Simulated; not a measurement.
# Zr2SiF6, PBE: a self-consistent calculation at fixed positions

Program: an electronic-structure code (development build), plane waves with its own PAW datasets. The cell is a known structure type with other elements put in, at an estimated volume. It was generated, and needn't be a real material.

## Input

Lengths are in Å, energies in eV and positions fractional. Keys for the starting density, mixing and convergence are left out.

```yaml
crystal:
  lattice:
    - [0.0, 3.718623, 3.718623]
    - [3.718623, 0.0, 3.718623]
    - [3.718623, 3.718623, 0.0]
  atoms:
    - { symbol: Zr, position: [0.25, 0.25, 0.25] }
    - { symbol: Zr, position: [0.75, 0.75, 0.75] }
    - { symbol: Si, position: [0.0, 0.0, 0.0] }
    - { symbol: F, position: [0.794, 0.206, 0.206] }
    - { symbol: F, position: [0.206, 0.794, 0.206] }
    - { symbol: F, position: [0.206, 0.794, 0.794] }
    - { symbol: F, position: [0.794, 0.206, 0.794] }
    - { symbol: F, position: [0.206, 0.206, 0.794] }
    - { symbol: F, position: [0.794, 0.794, 0.206] }
kpoints:
  mp_grid: { grid: [4, 4, 4], shift: [0.0, 0.0, 0.0] }
magnetization:
  spin_polarized: false
scf:
  occupations: { method: cold, width: 0.1405 }
  lower_state_search: "off"
hamiltonian:
  pseudopotentials: { kind: paw }
  xc: pbe
basis:
  ecutwfc: 420
```

## Result

- Free energy: -13847.0964 eV per cell, -1538.5663 eV per atom (its zero depends on the PAW datasets)
- Energy extrapolated to zero smearing: -13847.0998 eV per cell
- Valence electrons: 70
- k-points at the start of the run: 8
- Spin: not polarised

Electrons near each atom are the smooth valence density's integral over a sphere (radii in Å: Zr 1.40, Si 1.40, F 0.96). The spheres may overlap, only waves up to 11 Å⁻¹ are summed, and the values aren't ionic charges.

| Atom | Electrons |
|---|---|
| Zr 1 | 10.04 |
| Zr 2 | 10.04 |
| Si 3 | 13.61 |
| F 4 | 6.94 |
| F 5 | 6.94 |
| F 6 | 6.94 |
| F 7 | 6.94 |
| F 8 | 6.94 |
| F 9 | 6.94 |

Long-wave Fourier components of the smooth valence density, as its integral over the cell times exp(-iG·r), in electrons:

| h k l | d, Å | Re | Im |
|---|---|---|---|
| 0 0 1 | 4.294 | 12.1 | 0.00 |
| 0 1 0 | 4.294 | 12.1 | 0.00 |
| 1 0 0 | 4.294 | 12.1 | 0.00 |
| 1 1 1 | 4.294 | 12.1 | 0.00 |
| 0 1 1 | 3.719 | 0.32 | 0.00 |
| 1 0 1 | 3.719 | 0.32 | 0.00 |
| 1 1 0 | 3.719 | 0.32 | 0.00 |
| 0 1 -1 | 2.630 | 3.71 | 0.00 |
| 1 0 -1 | 2.630 | 3.71 | 0.00 |
| 1 1 2 | 2.630 | 3.71 | 0.00 |
| 1 2 1 | 2.630 | 3.71 | 0.00 |
| 1 -1 0 | 2.630 | 3.71 | 0.00 |
| 2 1 1 | 2.630 | 3.71 | 0.00 |
| 0 1 2 | 2.242 | -1.41 | 0.00 |

This state isn't known to be the ground state.
